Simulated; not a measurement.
# Sc2Si4, PBE: a self-consistent calculation at fixed positions

Program: an electronic-structure code (development build), plane waves with its own PAW datasets. The cell is strained, with displaced atoms. It was generated, and needn't be a real material.

## Input

Lengths are in Å, energies in eV and positions fractional. Keys for the starting density, mixing and convergence are left out.

```yaml
crystal:
  lattice:
    - [5.623005, 3.18386, -0.020188]
    - [-1.931934, 3.283624, 0.03599]
    - [-0.029754, 0.026842, 3.94672]
  atoms:
    - { symbol: Sc, position: [0.013514, 0.971096, 0.97994] }
    - { symbol: Sc, position: [0.500985, 0.462726, 0.017945] }
    - { symbol: Si, position: [0.163154, 0.47023, 0.538912] }
    - { symbol: Si, position: [0.662476, 0.993421, 0.484527] }
    - { symbol: Si, position: [0.334418, 0.025644, 0.512884] }
    - { symbol: Si, position: [0.816174, 0.473017, 0.521537] }
kpoints:
  mp_grid: { grid: [3, 5, 5], shift: [0.0, 0.5, 0.0] }
magnetization:
  spin_polarized: false
scf:
  occupations: { method: fermi_dirac }
  lower_state_search: "off"
hamiltonian:
  pseudopotentials: { kind: paw }
  xc: pbe
basis:
  ecutwfc: 420
```

## Result

- Free energy: -6815.6692 eV per cell, -1135.9449 eV per atom (its zero depends on the PAW datasets)
- Energy extrapolated to zero smearing: -6815.6179 eV per cell
- Valence electrons: 38
- k-points at the start of the run: 38
- Spin: not polarised

Electrons near each atom are the smooth valence density's integral over a sphere (radii in Å: Sc 1.40, Si 1.40). The spheres may overlap, only waves up to 11 Å⁻¹ are summed, and the values aren't ionic charges.

| Atom | Electrons |
|---|---|
| Sc 1 | 9.61 |
| Sc 2 | 9.66 |
| Si 3 | 4.00 |
| Si 4 | 4.11 |
| Si 5 | 4.09 |
| Si 6 | 4.02 |

Long-wave Fourier components of the smooth valence density, as its integral over the cell times exp(-iG·r), in electrons:

| h k l | d, Å | Re | Im |
|---|---|---|---|
| 1 0 0 | 6.461 | -0.37 | -0.60 |
| 0 0 1 | 3.946 | 7.57 | 0.83 |
| 0 1 0 | 3.809 | 0.11 | -1.36 |
| 1 0 -1 | 3.377 | -0.29 | -2.64 |
| 1 0 1 | 3.359 | 0.60 | 1.32 |
| 1 -1 0 | 3.305 | 10.8 | -3.44 |
| 1 1 0 | 3.258 | 10.4 | 1.98 |
| 2 0 0 | 3.230 | 10.5 | -1.49 |
| 0 1 1 | 2.767 | -0.23 | 1.25 |
| 0 1 -1 | 2.715 | 0.21 | -0.92 |
| 1 -1 -1 | 2.558 | 11.5 | -2.73 |
| 1 1 1 | 2.529 | 11.9 | 1.80 |
| 1 -1 1 | 2.510 | 11.2 | -2.66 |
| 2 0 -1 | 2.507 | 11.6 | -0.82 |

This state isn't known to be the ground state.
